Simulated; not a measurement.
# PdF6Cs2, PBE: a self-consistent calculation at fixed positions

Program: an electronic-structure code (development build), plane waves with its own PAW datasets. The cell is a known structure type with other elements put in, then strained and with its atoms displaced. It was generated, and needn't be a real material.

## Input

Lengths are in Å, energies in eV and positions fractional. Keys for the starting density, mixing and convergence are left out.

```yaml
crystal:
  lattice:
    - [0.033071, 4.16788, 4.075839]
    - [4.292976, -0.041589, 4.150498]
    - [4.304736, 4.2543, -0.053349]
  atoms:
    - { symbol: Pd, position: [0.980035, 0.971567, 0.018097] }
    - { symbol: F, position: [0.809692, 0.200138, 0.21553] }
    - { symbol: F, position: [0.139982, 0.846642, 0.226119] }
    - { symbol: F, position: [0.204121, 0.795594, 0.780489] }
    - { symbol: F, position: [0.773969, 0.185852, 0.830383] }
    - { symbol: F, position: [0.214677, 0.215979, 0.802407] }
    - { symbol: F, position: [0.75551, 0.788269, 0.23371] }
    - { symbol: Cs, position: [0.226398, 0.243851, 0.266474] }
    - { symbol: Cs, position: [0.763639, 0.78774, 0.698399] }
kpoints:
  mp_grid: { grid: [4, 4, 4], shift: [0.5, 0.5, 0.0] }
magnetization:
  spin_polarized: false
scf:
  occupations: { method: fermi_dirac }
  lower_state_search: "off"
hamiltonian:
  pseudopotentials: { kind: paw }
  xc: pbe
basis:
  ecutwfc: 420
```

## Result

- Free energy: -23160.4127 eV per cell, -2573.3792 eV per atom (its zero depends on the PAW datasets)
- Energy extrapolated to zero smearing: -23160.4127 eV per cell
- Valence electrons: 78
- k-points at the start of the run: 32
- Spin: not polarised

Electrons near each atom are the smooth valence density's integral over a sphere (radii in Å: Pd 1.40, F 0.96, Cs 1.40). The spheres may overlap, only waves up to 11 Å⁻¹ are summed, and the values aren't ionic charges.

| Atom | Electrons |
|---|---|
| Pd 1 | 20.87 |
| F 2 | 6.78 |
| F 3 | 7.08 |
| F 4 | 6.80 |
| F 5 | 6.94 |
| F 6 | 6.69 |
| F 7 | 6.88 |
| Cs 8 | 6.75 |
| Cs 9 | 6.77 |

Long-wave Fourier components of the smooth valence density, as its integral over the cell times exp(-iG·r), in electrons:

| h k l | d, Å | Re | Im |
|---|---|---|---|
| 0 0 1 | 4.928 | 21.6 | -2.85 |
| 0 1 0 | 4.910 | 28.9 | 1.73 |
| 1 1 1 | 4.843 | 21.0 | 2.53 |
| 1 0 0 | 4.793 | 26.6 | 3.21 |
| 0 1 1 | 4.282 | 17.1 | -4.45 |
| 1 0 1 | 4.230 | 19.6 | -2.70 |
| 1 1 0 | 4.138 | 16.6 | 5.52 |
| 1 1 2 | 3.026 | 8.80 | 1.95 |
| 0 1 -1 | 3.005 | 10.0 | 0.54 |
| 1 -1 0 | 2.994 | 13.1 | -0.56 |
| 1 2 1 | 2.984 | 6.94 | 3.09 |
| 1 0 -1 | 2.968 | 6.86 | 5.33 |
| 2 1 1 | 2.914 | 8.11 | 0.40 |
| 0 1 2 | 2.582 | 7.99 | -1.76 |

This state isn't known to be the ground state.
